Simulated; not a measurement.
# CoO4Be4H4, PBE +U: a self-consistent calculation at fixed positions

Program: an electronic-structure code (development build), plane waves with its own PAW datasets. The cell is a known structure type with other elements put in, at an estimated volume. It was generated, and needn't be a real material.

## Input

Lengths are in Å, energies in eV and positions fractional. Keys for the starting density, mixing and convergence are left out.

```yaml
crystal:
  lattice:
    - [3.77773423, 2.9805009, 0.0]
    - [3.77773423, -2.9805009, 0.0]
    - [1.97741139, 0.0, -5.90643451]
  atoms:
    - { symbol: Co, position: [0.9956, 0.0044, 0.0], spin: 3.0 }
    - { symbol: O, position: [0.8061, 0.2007, 0.7488] }
    - { symbol: O, position: [0.7993, 0.1939, 0.2512] }
    - { symbol: Be, position: [0.392, 0.414, 0.5863] }
    - { symbol: Be, position: [0.586, 0.608, 0.4137] }
    - { symbol: H, position: [0.231, 0.538, 0.6679] }
    - { symbol: H, position: [0.462, 0.769, 0.3321] }
    - { symbol: H, position: [0.299541, 0.301958, 0.50174] }
    - { symbol: H, position: [0.698042, 0.700459, 0.49826] }
    - { symbol: Be, position: [0.5435, 0.1941, 0.7576] }
    - { symbol: Be, position: [0.8059, 0.4565, 0.2424] }
    - { symbol: O, position: [0.4096, 0.0128, 0.9029] }
    - { symbol: O, position: [0.9872, 0.5904, 0.0971] }
kpoints:
  mp_grid: { grid: [4, 4, 3], shift: [0.0, 0.0, 0.5] }
magnetization:
  spin_polarized: true
scf:
  occupations: { method: cold, width: 0.061 }
  lower_state_search: "off"
hamiltonian:
  pseudopotentials: { kind: paw }
  xc: pbe
  hubbard:
    projectors: all-electron-ortho-atomic
    sites: [{ species: Co, l: d, u_eff: 1.4 }]
basis:
  ecutwfc: 420
```

## Result

- Free energy: -7804.1951 eV per cell, -600.3227 eV per atom (its zero depends on the PAW datasets)
- Energy extrapolated to zero smearing: -7804.1951 eV per cell
- Valence electrons: 53
- k-points at the start of the run: 17
- Spin: collinear
- Total spin moment of the cell: about 5.0 μB

Electrons near each atom are the smooth valence density's integral over a sphere (radii in Å: Co 1.39, O 0.95, Be 1.31, H 0.66). The spheres may overlap, only waves up to 11 Å⁻¹ are summed, and the values aren't ionic charges. The spin moments are the program's own, from other spheres that don't overlap.

| Atom | Electrons | Spin moment, μB |
|---|---|---|
| Co 1 | 16.60 | 2.86 |
| O 2 | 5.76 | 0.24 |
| O 3 | 5.76 | 0.24 |
| Be 4 | 3.51 | 0.00 |
| Be 5 | 3.51 | 0.00 |
| H 6 | 0.87 | 0.01 |
| H 7 | 0.87 | 0.01 |
| H 8 | 0.78 | 0.05 |
| H 9 | 0.78 | 0.05 |
| Be 10 | 7.10 | 0.01 |
| Be 11 | 7.10 | 0.01 |
| O 12 | 5.77 | 0.24 |
| O 13 | 5.77 | 0.24 |

Eigenvalues of the Hubbard occupation matrices (spin up; spin down):

- Co 1 3d: 0.98 0.99 0.99 1.00 1.00; 0.26 0.38 0.39 0.45 0.54

Long-wave Fourier components of the smooth valence density, as its integral over the cell times exp(-iG·r), in electrons:

| h k l | d, Å | Re | Im |
|---|---|---|---|
| 0 0 1 | 5.906 | 19.3 | 0.00 |
| 1 0 0 | 4.582 | 14.7 | 8.11 |
| 0 1 0 | 4.582 | 14.7 | -8.11 |
| 1 0 1 | 4.040 | 20.4 | -6.52 |
| 0 1 1 | 4.040 | 20.4 | 6.52 |
| 1 1 1 | 3.614 | 5.86 | 0.00 |
| 1 1 0 | 3.582 | 13.7 | 0.00 |
| 0 1 -1 | 3.310 | 12.0 | -4.07 |
| 1 0 -1 | 3.310 | 12.0 | 4.07 |
| 1 -1 0 | 2.981 | -0.54 | 1.50 |
| 0 0 2 | 2.953 | 6.38 | 0.00 |
| 0 1 2 | 2.750 | 10.5 | 16.6 |
| 1 0 2 | 2.750 | 10.5 | -16.6 |
| 1 1 2 | 2.747 | 5.44 | 0.00 |

This state isn't known to be the ground state.
